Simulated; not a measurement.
# TaRbO3, r2SCAN: a self-consistent calculation at fixed positions

Program: an electronic-structure code (development build), plane waves with its own PAW datasets. The cell is a known structure type with other elements put in, then strained and with its atoms displaced. It was generated, and needn't be a real material.

## Input

Lengths are in Å, energies in eV and positions fractional. Keys for the starting density, mixing and convergence are left out.

```yaml
crystal:
  lattice:
    - [4.322314, 0.004251, -0.001546]
    - [0.004251, 4.312656, -0.00382]
    - [-0.001546, -0.00382, 4.295641]
  atoms:
    - { symbol: Ta, position: [0.507178, 0.5032, 0.498169] }
    - { symbol: Rb, position: [0.97889, 0.029285, 0.020659] }
    - { symbol: O, position: [0.518744, 0.47448, 0.060726] }
    - { symbol: O, position: [0.959768, 0.447061, 0.482436] }
    - { symbol: O, position: [0.589885, 0.008588, 0.478809] }
kpoints:
  mp_grid: { grid: [4, 4, 4], shift: [0.5, 0.0, 0.5] }
magnetization:
  spin_polarized: false
scf:
  occupations: { method: cold, width: 0.0194 }
  lower_state_search: "off"
hamiltonian:
  pseudopotentials: { kind: paw }
  xc: r2scan
basis:
  ecutwfc: 500
```

## Result

- Free energy: -14931.9810 eV per cell, -2986.3962 eV per atom (its zero depends on the PAW datasets)
- Energy extrapolated to zero smearing: -14931.9810 eV per cell
- Valence electrons: 40
- k-points at the start of the run: 32
- Spin: not polarised

Electrons near each atom are the smooth valence density's integral over a sphere (radii in Å: Ta 1.40, Rb 1.40, O 0.95). The spheres may overlap, only waves up to 11 Å⁻¹ are summed, and the values aren't ionic charges.

| Atom | Electrons |
|---|---|
| Ta 1 | 11.16 |
| Rb 2 | 7.54 |
| O 3 | 5.72 |
| O 4 | 5.68 |
| O 5 | 5.64 |

Long-wave Fourier components of the smooth valence density, as the integral over the cell of the density times exp(-iG·r), in electrons:

| h k l | d, Å | Re | Im |
|---|---|---|---|
| 1 0 0 | 4.322 | -7.36 | 6.08 |
| 0 1 0 | 4.313 | -7.71 | -3.80 |
| 0 0 1 | 4.296 | -8.40 | -4.23 |
| 1 1 0 | 3.056 | 7.68 | -0.37 |
| 1 -1 0 | 3.050 | 6.32 | 2.46 |
| 1 0 -1 | 3.048 | 5.16 | -4.20 |
| 0 1 -1 | 3.046 | 6.71 | -1.02 |
| 1 0 1 | 3.046 | 6.53 | -1.54 |
| 0 1 1 | 3.041 | 5.60 | 1.31 |
| 1 1 -1 | 2.492 | 7.98 | 1.44 |
| 1 1 1 | 2.488 | 8.18 | -0.92 |
| 1 -1 1 | 2.488 | 8.64 | -3.07 |
| 1 -1 -1 | 2.486 | 8.61 | -1.04 |
| 2 0 0 | 2.161 | 13.9 | -1.92 |

This state isn't known to be the ground state.
